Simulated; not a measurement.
# Lu2I4, PBE: a self-consistent calculation at fixed positions

Program: an electronic-structure code (development build), plane waves with its own PAW datasets. The cell is a known structure type with other elements put in, then strained and with its atoms displaced. It was generated, and needn't be a real material.

## Input

Lengths are in Å, energies in eV and positions fractional. Keys for the starting density, mixing and convergence are left out.

```yaml
crystal:
  lattice:
    - [-3.874553, 3.944525, 3.371981]
    - [3.756112, -3.490759, 2.703066]
    - [3.500779, 3.116985, -2.841525]
  atoms:
    - { symbol: Lu, position: [0.286144, 0.232559, 0.019875] }
    - { symbol: Lu, position: [0.764938, 0.720309, 0.988541] }
    - { symbol: I, position: [0.682714, 0.1578, 0.801439] }
    - { symbol: I, position: [0.18845, 0.36762, 0.534523] }
    - { symbol: I, position: [0.296584, 0.794663, 0.091863] }
    - { symbol: I, position: [0.872882, 0.66112, 0.568212] }
kpoints:
  mp_grid: { grid: [4, 4, 4], shift: [0.0, 0.5, 0.0] }
magnetization:
  spin_polarized: false
scf:
  occupations: { method: fermi_dirac }
  lower_state_search: "off"
hamiltonian:
  pseudopotentials: { kind: paw }
  xc: pbe
basis:
  ecutwfc: 420
```

## Result

- Free energy: -59517.6699 eV per cell, -9919.6116 eV per atom (its zero depends on the PAW datasets)
- Energy extrapolated to zero smearing: -59517.6399 eV per cell
- Valence electrons: 118
- k-points at the start of the run: 32
- Spin: not polarised

Electrons near each atom are the smooth valence density's integral over a sphere (radii in Å: Lu 1.40, I 1.40). The spheres may overlap, only waves up to 11 Å⁻¹ are summed, and the values aren't ionic charges.

| Atom | Electrons |
|---|---|
| Lu 1 | 23.13 |
| Lu 2 | 23.12 |
| I 3 | 15.23 |
| I 4 | 15.22 |
| I 5 | 15.33 |
| I 6 | 15.36 |

Long-wave Fourier components of the smooth valence density, as its integral over the cell times exp(-iG·r), in electrons:

| h k l | d, Å | Re | Im |
|---|---|---|---|
| 1 -1 0 | 5.290 | 22.6 | -11.8 |
| 1 0 0 | 4.929 | 2.32 | -3.02 |
| 0 0 1 | 4.785 | 32.0 | 12.9 |
| 1 0 -1 | 4.688 | 2.85 | -5.52 |
| 0 1 0 | 4.566 | -6.52 | 2.85 |
| 0 1 -1 | 4.261 | 7.76 | 6.66 |
| 1 -1 -1 | 3.612 | 14.7 | -7.64 |
| 1 -1 1 | 3.488 | 15.4 | -13.8 |
| 2 -1 0 | 3.074 | 22.1 | -4.49 |
| 2 -1 -1 | 3.052 | -31.6 | 3.48 |
| 1 1 -1 | 3.011 | 5.90 | -2.11 |
| 1 0 1 | 2.838 | -32.9 | -0.11 |
| 1 -2 0 | 2.814 | -27.6 | 2.43 |
| 0 1 1 | 2.793 | 20.9 | 4.08 |

This state isn't known to be the ground state.
